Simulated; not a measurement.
# LiF, a composed functional: a self-consistent calculation at fixed positions

Program: an electronic-structure code (development build), plane waves with its own PAW datasets. The cell matches entry 9008667 of the Crystallography Open Database, at 0.972 times its volume per atom.

## Input

Lengths are in Å, energies in eV and positions fractional. Keys for the starting density, mixing and convergence are left out.

```yaml
crystal:
  lattice:
    - [0.0, 1.98945682, 1.98945682]
    - [1.98945682, 0.0, 1.98945682]
    - [1.98945682, 1.98945682, 0.0]
  atoms:
    - { symbol: Li, position: [0.0, 0.0, 0.0] }
    - { symbol: F, position: [0.5, 0.5, 0.5] }
kpoints:
  mp_grid: { grid: [8, 8, 8], shift: [0.0, 0.0, 0.0] }
magnetization:
  spin_polarized: false
scf:
  occupations: { method: cold, width: 0.022 }
  lower_state_search: "off"
hamiltonian:
  pseudopotentials: { kind: paw }
  xc:
    exchange: { pbe: { weight: 1.0, kappa: 1.207, mu: 0.2386 } }
    correlation: pbe
basis:
  ecutwfc: 420
```

## Result

- Free energy: -1020.3587 eV per cell, -510.1794 eV per atom (its zero depends on the PAW datasets)
- Energy extrapolated to zero smearing: -1020.3587 eV per cell
- Valence electrons: 10
- k-points at the start of the run: 29
- Spin: not polarised

Electrons near each atom are the smooth valence density's integral over a sphere (radii in Å: Li 1.40, F 0.96). The spheres may overlap, only waves up to 11 Å⁻¹ are summed, and the values aren't ionic charges.

| Atom | Electrons |
|---|---|
| Li 1 | 3.79 |
| F 2 | 6.79 |

Long-wave Fourier components of the smooth valence density, as its integral over the cell times exp(-iG·r), in electrons:

| h k l | d, Å | Re | Im |
|---|---|---|---|
| 0 0 1 | 2.297 | -2.99 | 0.00 |
| 0 1 0 | 2.297 | -2.99 | 0.00 |
| 1 0 0 | 2.297 | -2.99 | 0.00 |
| 1 1 1 | 2.297 | -2.99 | 0.00 |
| 0 1 1 | 1.990 | 5.51 | 0.00 |
| 1 0 1 | 1.990 | 5.51 | 0.00 |
| 1 1 0 | 1.990 | 5.51 | 0.00 |
| 0 1 -1 | 1.407 | 3.51 | 0.00 |
| 1 0 -1 | 1.407 | 3.51 | 0.00 |
| 1 1 2 | 1.407 | 3.51 | 0.00 |
| 1 2 1 | 1.407 | 3.51 | 0.00 |
| 1 -1 0 | 1.407 | 3.51 | 0.00 |
| 2 1 1 | 1.407 | 3.51 | 0.00 |
| 0 1 2 | 1.200 | -0.69 | 0.00 |

This state isn't known to be the ground state.
